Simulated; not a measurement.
# PdO2Ag2Bi, PBEsol: a self-consistent calculation at fixed positions

Program: an electronic-structure code (development build), plane waves with its own PAW datasets. The cell is a crystal's, with a point defect. It was generated, and needn't be a real material.

## Input

Lengths are in Å, energies in eV and positions fractional. Keys for the starting density, mixing and convergence are left out.

```yaml
crystal:
  lattice:
    - [0.009614, 3.428722, -0.007769]
    - [5.219681, 0.014559, -0.024144]
    - [2.640878, 1.734422, -5.715959]
  atoms:
    - { symbol: Pd, position: [0.977545, 0.018783, 0.979868] }
    - { symbol: O, position: [0.357113, 0.838155, 0.289343] }
    - { symbol: O, position: [0.624618, 0.125886, 0.730402] }
    - { symbol: Ag, position: [0.309575, 0.327333, 0.289742] }
    - { symbol: Ag, position: [0.630294, 0.625885, 0.730353] }
    - { symbol: Bi, position: [0.792816, 0.612732, 0.319371] }
kpoints:
  mp_grid: { grid: [6, 4, 3], shift: [0.5, 0.5, 0.0] }
magnetization:
  spin_polarized: false
scf:
  occupations: { method: cold, width: 0.1018 }
  lower_state_search: "off"
hamiltonian:
  pseudopotentials: { kind: paw }
  xc: pbesol
basis:
  ecutwfc: 420
```

## Result

- Free energy: -35304.4797 eV per cell, -5884.0800 eV per atom (its zero depends on the PAW datasets)
- Energy extrapolated to zero smearing: -35304.4778 eV per cell
- Valence electrons: 83
- k-points at the start of the run: 36
- Spin: not polarised

Electrons near each atom are the smooth valence density's integral over a sphere (radii in Å: Pd 1.40, O 0.95, Ag 1.40, Bi 1.40). The spheres may overlap, only waves up to 11 Å⁻¹ are summed, and the values aren't ionic charges.

| Atom | Electrons |
|---|---|
| Pd 1 | 17.37 |
| O 2 | 5.72 |
| O 3 | 5.41 |
| Ag 4 | 18.41 |
| Ag 5 | 17.90 |
| Bi 6 | 13.83 |

Long-wave Fourier components of the smooth valence density, as its integral over the cell times exp(-iG·r), in electrons:

| h k l | d, Å | Re | Im |
|---|---|---|---|
| 0 0 1 | 5.700 | 2.29 | -8.43 |
| 0 1 1 | 4.762 | 10.5 | 3.37 |
| 0 1 0 | 4.729 | -5.72 | 3.51 |
| 1 0 1 | 3.287 | -6.55 | -4.80 |
| 1 0 0 | 3.279 | -5.62 | 7.04 |
| 0 1 2 | 3.086 | 25.8 | -6.00 |
| 0 1 -1 | 3.059 | 24.1 | -7.16 |
| 1 1 1 | 2.873 | 24.5 | 14.6 |
| 1 -1 0 | 2.858 | 29.6 | -2.44 |
| 0 0 2 | 2.850 | -24.2 | 12.1 |
| 0 2 1 | 2.610 | 33.4 | 7.09 |
| 1 1 2 | 2.575 | 17.6 | 1.08 |
| 1 1 0 | 2.557 | -1.51 | -5.81 |
| 1 -1 -1 | 2.556 | 9.52 | 5.63 |

This state isn't known to be the ground state.
